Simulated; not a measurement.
# Ba4As4Zn2, PBE with spin-orbit coupling: a self-consistent calculation at fixed positions

Program: an electronic-structure code (development build), plane waves with its own PAW datasets. The cell is strained, with displaced atoms. It was generated, and needn't be a real material.

## Input

Lengths are in Å, energies in eV and positions fractional. Keys for the starting density, mixing and convergence are left out.

```yaml
crystal:
  lattice:
    - [0.139369, -0.071267, 6.898812]
    - [6.7613, -3.549046, 3.629622]
    - [6.61902, 3.543375, -3.344129]
  atoms:
    - { symbol: Ba, position: [0.281125, 0.055712, 0.643988] }
    - { symbol: Ba, position: [0.695477, 0.945614, 0.319072] }
    - { symbol: Ba, position: [0.218448, 0.654764, 0.078767] }
    - { symbol: Ba, position: [0.810281, 0.345425, 0.960576] }
    - { symbol: As, position: [0.297366, 0.805586, 0.413997] }
    - { symbol: As, position: [0.710421, 0.196927, 0.610327] }
    - { symbol: As, position: [0.21648, 0.393691, 0.819489] }
    - { symbol: As, position: [0.786353, 0.576316, 0.201792] }
    - { symbol: Zn, position: [0.263397, 0.490694, 0.502512] }
    - { symbol: Zn, position: [0.786652, 0.490324, 0.505184] }
kpoints:
  mp_grid: { grid: [4, 3, 3], shift: [0.0, 0.5, 0.5] }
magnetization:
  noncollinear: true
  spin_orbit: true
scf:
  occupations: { method: fermi_dirac }
hamiltonian:
  pseudopotentials: { kind: paw_fr }
  xc: pbe
basis:
  ecutwfc: 420
```

## Result

- Free energy: -49889.5797 eV per cell, -4988.9580 eV per atom (its zero depends on the PAW datasets)
- Energy extrapolated to zero smearing: -49889.5755 eV per cell
- Valence electrons: 124
- k-points at the start of the run: 19
- Spin: spinor wavefunctions, with every site's spin moment under 0.01 μB

Electrons near each atom are the smooth valence density's integral over a sphere (radii in Å: Ba 1.40, As 1.40, Zn 1.40). The spheres may overlap, only waves up to 11 Å⁻¹ are summed, and the values aren't ionic charges.

| Atom | Electrons |
|---|---|
| Ba 1 | 7.36 |
| Ba 2 | 7.34 |
| Ba 3 | 7.37 |
| Ba 4 | 7.35 |
| As 5 | 14.02 |
| As 6 | 14.03 |
| As 7 | 14.03 |
| As 8 | 14.11 |
| Zn 9 | 11.21 |
| Zn 10 | 11.30 |

Long-wave Fourier components of the smooth valence density, as the integral over the cell of the density times exp(-iG·r), in electrons:

| h k l | d, Å | Re | Im |
|---|---|---|---|
| 0 1 1 | 6.686 | 28.6 | 0.35 |
| 1 1 0 | 6.233 | 2.21 | -3.68 |
| 0 1 0 | 6.216 | -29.8 | -3.59 |
| 0 0 1 | 6.215 | -28.1 | -1.02 |
| 1 0 -1 | 6.026 | -3.87 | 0.68 |
| 1 1 -1 | 4.971 | 1.70 | 1.47 |
| 1 0 0 | 4.868 | 0.42 | -0.71 |
| 1 2 0 | 4.048 | 25.0 | 3.76 |
| 1 1 1 | 3.991 | -24.9 | 1.95 |
| 1 0 -2 | 3.933 | -23.1 | -5.77 |
| 1 -1 -1 | 3.882 | 25.8 | 0.13 |
| 1 2 1 | 3.816 | 3.60 | 5.91 |
| 0 2 1 | 3.763 | -16.7 | -4.96 |
| 0 1 2 | 3.763 | -18.9 | -0.21 |

This state isn't known to be the ground state.
